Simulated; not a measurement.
# Ni2La, PBE: a self-consistent calculation at fixed positions

Program: an electronic-structure code (development build), plane waves with its own PAW datasets. The cell is a known structure type with other elements put in, at an estimated volume. It was generated, and needn't be a real material.

## Input

Lengths are in Å, energies in eV and positions fractional. Keys for the starting density, mixing and convergence are left out.

```yaml
crystal:
  lattice:
    - [2.015564, 3.491059, 0.0]
    - [-2.015564, 3.491059, 0.0]
    - [0.0, 0.0, 3.908663]
  atoms:
    - { symbol: Ni, position: [0.3333, 0.3334, 0.5] }
    - { symbol: Ni, position: [0.6666, 0.6667, 0.5] }
    - { symbol: La, position: [0.0, 0.0, 0.0] }
kpoints:
  mp_grid: { grid: [5, 5, 5], shift: [0.0, 0.0, 0.5] }
magnetization:
  spin_polarized: false
scf:
  occupations: { method: fermi_dirac }
  lower_state_search: "off"
hamiltonian:
  pseudopotentials: { kind: paw }
  xc: pbe
basis:
  ecutwfc: 420
```

## Result

- Free energy: -17930.4776 eV per cell, -5976.8259 eV per atom (its zero depends on the PAW datasets)
- Energy extrapolated to zero smearing: -17930.4301 eV per cell
- Valence electrons: 47
- k-points at the start of the run: 27
- Spin: not polarised

Electrons near each atom are the smooth valence density's integral over a sphere (radii in Å: Ni 1.38, La 1.40). The spheres may overlap, only waves up to 11 Å⁻¹ are summed, and the values aren't ionic charges.

| Atom | Electrons |
|---|---|
| Ni 1 | 17.74 |
| Ni 2 | 17.74 |
| La 3 | 8.24 |

Long-wave Fourier components of the smooth valence density, as the integral over the cell of the density times exp(-iG·r), in electrons:

| h k l | d, Å | Re | Im |
|---|---|---|---|
| 0 0 1 | 3.909 | -24.5 | 0.00 |
| 0 1 0 | 3.491 | -9.49 | 0.00 |
| 1 0 0 | 3.491 | -9.49 | 0.00 |
| 1 1 0 | 3.491 | -9.49 | 0.00 |
| 0 1 1 | 2.604 | 15.7 | 0.00 |
| 0 1 -1 | 2.604 | 15.7 | 0.00 |
| 1 0 1 | 2.604 | 15.7 | 0.00 |
| 1 0 -1 | 2.604 | 15.7 | 0.00 |
| 1 1 1 | 2.604 | 15.6 | 0.00 |
| 1 1 -1 | 2.604 | 15.6 | 0.00 |
| 1 -1 0 | 2.016 | 22.5 | 0.01 |
| 1 2 0 | 2.016 | 22.5 | -0.01 |
| 2 1 0 | 2.016 | 22.5 | 0.01 |
| 0 0 2 | 1.954 | 21.7 | 0.00 |

This state isn't known to be the ground state. Spin polarisation was switched off, and a magnetic state may lie much lower.
